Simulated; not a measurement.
# Na2Cl8Cu3, r2SCAN: a self-consistent calculation at fixed positions

Program: an electronic-structure code (development build), plane waves with its own PAW datasets. The cell is a known structure type with other elements put in, at an estimated volume. It was generated, and needn't be a real material.

## Input

Lengths are in Å, energies in eV and positions fractional. Keys for the starting density, mixing and convergence are left out.

```yaml
crystal:
  lattice:
    - [7.49959587, 0.0, 0.0]
    - [-3.74979793, 6.49484496, 0.0]
    - [-3.74979793, 2.16494832, 6.56824895]
  atoms:
    - { symbol: Na, position: [0.157, 0.843, 0.471] }
    - { symbol: Na, position: [0.843, 0.157, 0.529] }
    - { symbol: Cl, position: [0.9039, 0.0961, 0.2156] }
    - { symbol: Cl, position: [0.9039, 0.5922, 0.2156] }
    - { symbol: Cl, position: [0.4078, 0.0961, 0.2156] }
    - { symbol: Cl, position: [0.0961, 0.9039, 0.7844] }
    - { symbol: Cl, position: [0.5922, 0.9039, 0.7844] }
    - { symbol: Cl, position: [0.0961, 0.4078, 0.7844] }
    - { symbol: Cu, position: [0.5, 0.0, 0.0] }
    - { symbol: Cu, position: [0.0, 0.5, 0.0] }
    - { symbol: Cu, position: [0.5, 0.5, 0.0] }
    - { symbol: Cl, position: [0.4072, 0.5928, 0.2216] }
    - { symbol: Cl, position: [0.5928, 0.4072, 0.7784] }
kpoints:
  mp_grid: { grid: [3, 3, 3], shift: [0.0, 0.0, 0.0] }
magnetization:
  spin_polarized: false
scf:
  occupations: { method: fermi_dirac }
  lower_state_search: "off"
hamiltonian:
  pseudopotentials: { kind: paw }
  xc: r2scan
basis:
  ecutwfc: 500
```

## Result

- Free energy: -31551.7235 eV per cell, -2427.0557 eV per atom (its zero depends on the PAW datasets)
- Energy extrapolated to zero smearing: -31551.4489 eV per cell
- Valence electrons: 131
- k-points at the start of the run: 6
- Spin: not polarised

Electrons near each atom are the smooth valence density's integral over a sphere (radii in Å: Na 1.40, Cl 1.28, Cu 1.40). The spheres may overlap, only waves up to 11 Å⁻¹ are summed, and the values aren't ionic charges.

| Atom | Electrons |
|---|---|
| Na 1 | 8.21 |
| Na 2 | 8.21 |
| Cl 3 | 6.17 |
| Cl 4 | 6.17 |
| Cl 5 | 6.17 |
| Cl 6 | 6.17 |
| Cl 7 | 6.17 |
| Cl 8 | 6.17 |
| Cu 9 | 17.95 |
| Cu 10 | 17.95 |
| Cu 11 | 17.95 |
| Cl 12 | 6.12 |
| Cl 13 | 6.12 |

Long-wave Fourier components of the smooth valence density, as its integral over the cell times exp(-iG·r), in electrons:

| h k l | d, Å | Re | Im |
|---|---|---|---|
| 0 0 1 | 6.568 | 47.0 | 0.00 |
| 1 0 0 | 6.168 | -8.82 | 0.00 |
| 0 1 0 | 6.168 | -8.82 | 0.00 |
| 1 -1 -1 | 6.168 | -8.82 | 0.00 |
| 0 1 1 | 5.423 | -23.4 | 0.00 |
| 1 0 -1 | 5.423 | -23.4 | 0.00 |
| 1 -1 0 | 5.423 | -23.4 | 0.00 |
| 0 1 -1 | 3.925 | -25.3 | 0.00 |
| 1 0 1 | 3.925 | -25.3 | 0.00 |
| 1 -1 -2 | 3.925 | -25.3 | 0.00 |
| 2 -1 -1 | 3.750 | -1.27 | 0.00 |
| 1 1 0 | 3.750 | -1.27 | 0.00 |
| 1 -2 -1 | 3.750 | -1.27 | 0.00 |
| 0 1 2 | 3.369 | -12.1 | 0.00 |

This state isn't known to be the ground state.
